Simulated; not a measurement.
# Fe4C4O12, PBE +U: a self-consistent calculation at fixed positions

Program: an electronic-structure code (development build), plane waves with its own PAW datasets. The cell matches entry 9015962 of the Crystallography Open Database, at 1.048 times its volume per atom.

## Input

Lengths are in Å, energies in eV and positions fractional. Keys for the starting density, mixing and convergence are left out.

```yaml
crystal:
  lattice:
    - [2.2163679, 1.27962234, 4.2864677]
    - [-4.43273579, 2.55924468, 8.5729354]
    - [0.0, -2.55924468, 4.2864677]
  atoms:
    - { symbol: Fe, position: [0.0, 0.0, 0.0] }
    - { symbol: Fe, position: [0.0, 0.5, 0.0] }
    - { symbol: Fe, position: [0.5, 0.25, 0.5] }
    - { symbol: Fe, position: [0.5, 0.75, 0.5] }
    - { symbol: C, position: [0.25, 0.125, 0.25] }
    - { symbol: C, position: [0.25, 0.625, 0.25] }
    - { symbol: C, position: [0.75, 0.375, 0.75] }
    - { symbol: C, position: [0.75, 0.875, 0.75] }
    - { symbol: O, position: [0.5383, 0.48085, 0.25] }
    - { symbol: O, position: [0.5383, 0.98085, 0.25] }
    - { symbol: O, position: [0.25, 0.26915, 0.9617] }
    - { symbol: O, position: [0.25, 0.76915, 0.9617] }
    - { symbol: O, position: [0.9617, 0.125, 0.5383] }
    - { symbol: O, position: [0.9617, 0.625, 0.5383] }
    - { symbol: O, position: [0.4617, 0.01915, 0.75] }
    - { symbol: O, position: [0.4617, 0.51915, 0.75] }
    - { symbol: O, position: [0.75, 0.23085, 0.0383] }
    - { symbol: O, position: [0.75, 0.73085, 0.0383] }
    - { symbol: O, position: [0.0383, 0.375, 0.4617] }
    - { symbol: O, position: [0.0383, 0.875, 0.4617] }
kpoints:
  mp_grid: { grid: [5, 3, 5], shift: [0.0, 0.5, 0.0] }
magnetization:
  spin_polarized: true
scf:
  occupations: { method: fermi_dirac }
hamiltonian:
  pseudopotentials: { kind: paw }
  xc: pbe
  hubbard:
    projectors: all-electron-ortho-atomic
    sites: [{ species: Fe, l: d, u: 6.42, j: 0.45 }]
basis:
  ecutwfc: 420
```

## Result

- Free energy: -25715.0711 eV per cell, -1285.7536 eV per atom (its zero depends on the PAW datasets)
- Energy extrapolated to zero smearing: -25715.0711 eV per cell
- Valence electrons: 152
- k-points at the start of the run: 38 (the crystal's symmetry wasn't imposed)
- Spin: collinear
- Total spin moment of the cell: about 0.0 μB

Electrons near each atom are the smooth valence density's integral over a sphere (radii in Å: Fe 1.40, C 1.06, O 0.95). The spheres may overlap, only waves up to 11 Å⁻¹ are summed, and the values aren't ionic charges. The spin moments are the program's own, from other spheres that don't overlap.

| Atom | Electrons | Spin moment, μB |
|---|---|---|
| Fe 1 | 16.97 | 0.01 |
| Fe 2 | 16.97 | 0.01 |
| Fe 3 | 16.97 | -0.01 |
| Fe 4 | 16.97 | -0.01 |
| C 5 | 6.09 | 0.00 |
| C 6 | 6.09 | 0.00 |
| C 7 | 6.09 | 0.00 |
| C 8 | 6.09 | 0.00 |
| O 9 | 6.11 | 0.01 |
| O 10 | 6.11 | 0.01 |
| O 11 | 6.11 | -0.01 |
| O 12 | 6.11 | -0.01 |
| O 13 | 6.11 | 0.00 |
| O 14 | 6.11 | 0.00 |
| O 15 | 6.11 | 0.01 |
| O 16 | 6.11 | 0.01 |
| O 17 | 6.11 | -0.01 |
| O 18 | 6.11 | -0.01 |
| O 19 | 6.11 | 0.00 |
| O 20 | 6.11 | 0.00 |

Long-wave Fourier components of the smooth valence density, as its integral over the cell times exp(-iG·r), in electrons:

| h k l | d, Å | Re | Im |
|---|---|---|---|
| 1 2 0 | 3.296 | 29.2 | 0.00 |
| 0 2 1 | 3.296 | 29.2 | 0.00 |
| 1 0 1 | 3.296 | 29.1 | 0.00 |
| 1 2 2 | 2.465 | 54.6 | 0.00 |
| 2 2 1 | 2.465 | 54.6 | 0.00 |
| 1 4 1 | 2.465 | 54.7 | 0.00 |
| 1 0 -1 | 2.216 | 23.5 | 0.00 |
| 0 2 -1 | 2.216 | 23.5 | 0.00 |
| 1 -2 0 | 2.216 | 23.5 | 0.00 |
| 2 4 2 | 2.143 | -9.02 | 0.00 |
| 2 2 0 | 1.969 | 28.7 | 0.00 |
| 0 2 2 | 1.969 | -28.7 | 0.00 |
| 1 0 2 | 1.969 | 28.8 | 0.00 |
| 1 4 0 | 1.969 | -28.8 | 0.00 |

This state isn't known to be the ground state.
